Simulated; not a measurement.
# Sr2CBr, PBE: a self-consistent calculation at fixed positions

Program: an electronic-structure code (development build), plane waves with its own PAW datasets. The cell is a known structure type with other elements put in, then strained and with its atoms displaced. It was generated, and needn't be a real material.

## Input

Lengths are in Å, energies in eV and positions fractional. Keys for the starting density, mixing and convergence are left out.

```yaml
crystal:
  lattice:
    - [4.039583, 0.015562, -0.000442]
    - [-2.006314, 3.486841, 0.036498]
    - [-0.009803, -2.252204, 7.534158]
  atoms:
    - { symbol: Sr, position: [0.187399, 0.439349, 0.659431] }
    - { symbol: Sr, position: [0.836811, 0.577345, 0.327609] }
    - { symbol: C, position: [0.500307, 0.007656, 0.51396] }
    - { symbol: Br, position: [0.006348, 0.035182, 0.983735] }
kpoints:
  mp_grid: { grid: [5, 5, 3], shift: [0.5, 0.0, 0.5] }
magnetization:
  spin_polarized: false
scf:
  occupations: { method: fermi_dirac, width: 0.0895 }
  lower_state_search: "off"
hamiltonian:
  pseudopotentials: { kind: paw }
  xc: pbe
basis:
  ecutwfc: 420
```

## Result

- Free energy: -10123.8027 eV per cell, -2530.9507 eV per atom (its zero depends on the PAW datasets)
- Energy extrapolated to zero smearing: -10123.7453 eV per cell
- Valence electrons: 31
- k-points at the start of the run: 38
- Spin: not polarised

Electrons near each atom are the smooth valence density's integral over a sphere (radii in Å: Sr 1.40, C 1.06, Br 1.40). The spheres may overlap, only waves up to 11 Å⁻¹ are summed, and the values aren't ionic charges.

| Atom | Electrons |
|---|---|
| Sr 1 | 8.19 |
| Sr 2 | 8.12 |
| C 3 | 3.51 |
| Br 4 | 6.09 |

Long-wave Fourier components of the smooth valence density, as its integral over the cell times exp(-iG·r), in electrons:

| h k l | d, Å | Re | Im |
|---|---|---|---|
| 0 0 1 | 7.557 | -6.34 | 0.66 |
| 0 0 2 | 3.779 | 1.43 | -0.19 |
| 1 0 0 | 3.473 | 5.66 | -0.53 |
| 1 -1 0 | 3.451 | 0.31 | 0.55 |
| 0 1 -1 | 3.442 | 1.58 | -1.36 |
| 0 1 0 | 3.358 | -3.36 | -0.41 |
| 1 0 -1 | 3.342 | -4.23 | 0.95 |
| 1 -1 1 | 3.322 | -2.75 | 0.70 |
| 1 0 1 | 2.997 | 10.4 | -0.19 |
| 1 -1 -1 | 2.983 | 13.4 | 0.02 |
| 0 1 -2 | 2.947 | 12.3 | -1.83 |
| 0 1 1 | 2.796 | 7.28 | -0.10 |
| 1 0 -2 | 2.762 | 4.85 | -1.65 |
| 1 -1 2 | 2.749 | 7.45 | 1.59 |

This state isn't known to be the ground state.
